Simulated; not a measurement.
# Tl12Pt12, PBE: a self-consistent calculation at fixed positions

Program: an electronic-structure code (development build), plane waves with its own PAW datasets. The cell is disordered. It was generated, and needn't be a real material.

## Input

Lengths are in Å, energies in eV and positions fractional. Keys for the starting density, mixing and convergence are left out.

```yaml
crystal:
  lattice:
    - [8.720691, -1.151438, -0.843243]
    - [0.11549, 7.229739, -0.738841]
    - [0.852329, -0.311324, 8.891625]
  atoms:
    - { symbol: Tl, position: [0.748296, 0.297067, 0.988879] }
    - { symbol: Tl, position: [0.703079, 0.679565, 0.13496] }
    - { symbol: Tl, position: [0.226095, 0.573916, 0.29386] }
    - { symbol: Tl, position: [0.536395, 0.517499, 0.85382] }
    - { symbol: Tl, position: [0.240008, 0.656186, 0.846757] }
    - { symbol: Tl, position: [0.338452, 0.81807, 0.572149] }
    - { symbol: Tl, position: [0.760424, 0.895516, 0.877168] }
    - { symbol: Tl, position: [0.850197, 0.524569, 0.749193] }
    - { symbol: Tl, position: [0.639805, 0.67341, 0.549134] }
    - { symbol: Tl, position: [0.169179, 0.08263, 0.212935] }
    - { symbol: Tl, position: [0.920507, 0.792917, 0.391117] }
    - { symbol: Tl, position: [0.410003, 0.83739, 0.121983] }
    - { symbol: Pt, position: [0.336038, 0.400903, 0.594431] }
    - { symbol: Pt, position: [0.444344, 0.107748, 0.393413] }
    - { symbol: Pt, position: [0.676452, 0.369987, 0.308144] }
    - { symbol: Pt, position: [0.426006, 0.273907, 0.071856] }
    - { symbol: Pt, position: [0.027435, 0.715894, 0.086393] }
    - { symbol: Pt, position: [0.840385, 0.062089, 0.200707] }
    - { symbol: Pt, position: [0.967069, 0.412728, 0.449817] }
    - { symbol: Pt, position: [0.037149, 0.855972, 0.69627] }
    - { symbol: Pt, position: [0.123734, 0.352794, 0.010388] }
    - { symbol: Pt, position: [0.53617, 0.113816, 0.752238] }
    - { symbol: Pt, position: [0.745286, 0.106043, 0.507166] }
    - { symbol: Pt, position: [0.055453, 0.242368, 0.699018] }
kpoints:
  mp_grid: { grid: [2, 3, 2], shift: [0.0, 0.5, 0.0] }
magnetization:
  spin_polarized: false
scf:
  occupations: { method: fermi_dirac }
  lower_state_search: "off"
hamiltonian:
  pseudopotentials: { kind: paw }
  xc: pbe
basis:
  ecutwfc: 420
```

## Result

- Free energy: -287596.7450 eV per cell, -11983.1977 eV per atom (its zero depends on the PAW datasets)
- Energy extrapolated to zero smearing: -287596.5024 eV per cell
- Valence electrons: 372
- k-points at the start of the run: 8
- Spin: not polarised

Electrons near each atom are the smooth valence density's integral over a sphere (radii in Å: Tl 1.40, Pt 1.40). The spheres may overlap, only waves up to 11 Å⁻¹ are summed, and the values aren't ionic charges.

| Atom | Electrons |
|---|---|
| Tl 1 | 11.37 |
| Tl 2 | 11.41 |
| Tl 3 | 11.29 |
| Tl 4 | 11.42 |
| Tl 5 | 11.36 |
| Tl 6 | 11.31 |
| Tl 7 | 11.32 |
| Tl 8 | 11.37 |
| Tl 9 | 11.30 |
| Tl 10 | 11.29 |
| Tl 11 | 11.33 |
| Tl 12 | 11.32 |
| Pt 13 | 16.71 |
| Pt 14 | 16.74 |
| Pt 15 | 16.79 |
| Pt 16 | 16.73 |
| Pt 17 | 16.84 |
| Pt 18 | 16.79 |
| Pt 19 | 16.73 |
| Pt 20 | 16.80 |
| Pt 21 | 16.75 |
| Pt 22 | 16.72 |
| Pt 23 | 16.70 |
| Pt 24 | 16.70 |

Long-wave Fourier components of the smooth valence density, as its integral over the cell times exp(-iG·r), in electrons:

| h k l | d, Å | Re | Im |
|---|---|---|---|
| 0 0 1 | 8.856 | -6.19 | -4.34 |
| 1 0 0 | 8.788 | 9.93 | 13.0 |
| 0 1 0 | 7.163 | -10.2 | -24.8 |
| 1 0 -1 | 6.271 | -7.17 | -6.94 |
| 1 0 1 | 6.206 | 11.0 | -8.30 |
| 0 1 -1 | 5.977 | -3.70 | 15.9 |
| 1 -1 0 | 5.861 | -12.6 | -6.45 |
| 1 1 0 | 5.288 | -2.84 | 36.2 |
| 0 1 1 | 5.235 | -16.8 | -1.01 |
| 1 -1 1 | 5.138 | 0.92 | 2.53 |
| 1 1 -1 | 4.767 | 0.19 | 9.99 |
| 1 -1 -1 | 4.671 | 28.7 | -9.89 |
| 0 0 2 | 4.428 | -2.62 | -26.6 |
| 2 0 0 | 4.394 | 5.57 | 3.02 |

This state isn't known to be the ground state.
